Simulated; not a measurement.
# AsF4, r2SCAN: a self-consistent calculation at fixed positions

Program: an electronic-structure code (development build), plane waves with its own PAW datasets. The system is an isolated atom, molecule or cluster in a periodic box.

## Input

Lengths are in Å, energies in eV and positions fractional. Keys for the starting density, mixing and convergence are left out.

```yaml
crystal:
  lattice:
    - [9.520612, 0.0, 0.0]
    - [0.0, 9.642875, 0.0]
    - [0.0, 0.0, 9.534765]
  atoms:
    - { symbol: As, position: [0.478879624, 0.478535531, 0.550338216] }
    - { symbol: F, position: [0.494081625, 0.439272647, 0.374259414] }
    - { symbol: F, position: [0.415137031, 0.629936569, 0.57220167] }
    - { symbol: F, position: [0.62518422, 0.470750956, 0.625740586] }
    - { symbol: F, position: [0.37481578, 0.370063431, 0.614983144] }
kpoints:
  mp_grid: { grid: [1, 1, 1], shift: [0.0, 0.0, 0.0] }
magnetization:
  spin_polarized: false
scf:
  occupations: { method: fermi_dirac }
  lower_state_search: "off"
hamiltonian:
  pseudopotentials: { kind: paw }
  xc: r2scan
total_charge: 1
basis:
  ecutwfc: 500
```

## Result

- Free energy: -8094.5209 eV per cell, -1618.9042 eV per atom (its zero depends on the PAW datasets)
- Energy extrapolated to zero smearing: -8094.5209 eV per cell
- Valence electrons: 42
- k-points at the start of the run: 1
- Spin: not polarised

Electrons near each atom are the smooth valence density's integral over a sphere (radii in Å: As 1.40, F 0.96). The spheres may overlap, only waves up to 11 Å⁻¹ are summed, and the values aren't ionic charges.

| Atom | Electrons |
|---|---|
| As 1 | 18.09 |
| F 2 | 6.69 |
| F 3 | 6.82 |
| F 4 | 6.86 |
| F 5 | 6.86 |

Long-wave Fourier components of the smooth valence density, as its integral over the cell times exp(-iG·r), in electrons:

| h k l | d, Å | Re | Im |
|---|---|---|---|
| 0 1 0 | 9.643 | -35.7 | -5.59 |
| 0 0 1 | 9.535 | -33.6 | 11.6 |
| 1 0 0 | 9.521 | -35.6 | -5.50 |
| 0 1 1 | 6.780 | 29.3 | -5.66 |
| 0 1 -1 | 6.780 | 27.9 | 12.7 |
| 1 1 0 | 6.775 | 30.1 | 7.13 |
| 1 -1 0 | 6.775 | 31.0 | -1.47 |
| 1 0 1 | 6.737 | 30.3 | -3.10 |
| 1 0 -1 | 6.737 | 27.1 | 13.2 |
| 1 1 1 | 5.523 | -24.7 | 0.24 |
| 1 1 -1 | 5.523 | -24.7 | -11.5 |
| 1 -1 1 | 5.523 | -25.1 | 6.78 |
| 1 -1 -1 | 5.523 | -24.3 | -7.20 |
| 0 2 0 | 4.821 | 21.2 | 9.82 |

This state isn't known to be the ground state.
